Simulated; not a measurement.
# PSn, PBE: a self-consistent calculation at fixed positions

Program: an electronic-structure code (development build), plane waves with its own PAW datasets. The cell is a known structure type with other elements put in, then strained and with its atoms displaced. It was generated, and needn't be a real material.

## Input

Lengths are in Å, energies in eV and positions fractional. Keys for the starting density, mixing and convergence are left out.

```yaml
crystal:
  lattice:
    - [1.916548, 3.323458, -0.004358]
    - [-1.932172, 3.332479, 0.007725]
    - [-0.005635, -2.216901, 3.457588]
  atoms:
    - { symbol: P, position: [0.960021, 0.039131, 0.986677] }
    - { symbol: Sn, position: [0.505557, 0.500495, 0.549895] }
kpoints:
  mp_grid: { grid: [6, 6, 5], shift: [0.0, 0.0, 0.0] }
magnetization:
  spin_polarized: false
scf:
  occupations: { method: fermi_dirac }
  lower_state_search: "off"
hamiltonian:
  pseudopotentials: { kind: paw }
  xc: pbe
basis:
  ecutwfc: 420
```

## Result

- Free energy: -6779.7824 eV per cell, -3389.8912 eV per atom (its zero depends on the PAW datasets)
- Energy extrapolated to zero smearing: -6779.7694 eV per cell
- Valence electrons: 19
- k-points at the start of the run: 92
- Spin: not polarised

Electrons near each atom are the smooth valence density's integral over a sphere (radii in Å: P 1.39, Sn 1.40). The spheres may overlap, only waves up to 11 Å⁻¹ are summed, and the values aren't ionic charges.

| Atom | Electrons |
|---|---|
| P 1 | 4.45 |
| Sn 2 | 12.19 |

Long-wave Fourier components of the smooth valence density, as its integral over the cell times exp(-iG·r), in electrons:

| h k l | d, Å | Re | Im |
|---|---|---|---|
| 0 0 1 | 3.459 | -6.28 | 3.00 |
| 0 1 0 | 3.184 | -6.57 | -0.46 |
| 1 1 -1 | 3.168 | -6.19 | -2.47 |
| 1 0 0 | 3.162 | -6.56 | 0.79 |
| 1 0 -1 | 2.806 | 8.85 | 2.34 |
| 1 1 0 | 2.802 | 9.14 | -0.27 |
| 0 1 -1 | 2.800 | 8.68 | 1.81 |
| 0 1 1 | 2.054 | 5.52 | -1.74 |
| 1 1 -2 | 2.045 | 4.81 | 2.92 |
| 1 0 1 | 2.040 | 5.36 | -1.71 |
| 1 2 -1 | 1.926 | 4.93 | 1.28 |
| 1 -1 0 | 1.924 | 5.09 | -0.08 |
| 2 1 -1 | 1.918 | 4.96 | 1.21 |
| 1 0 -2 | 1.764 | -3.61 | -2.48 |

This state isn't known to be the ground state.
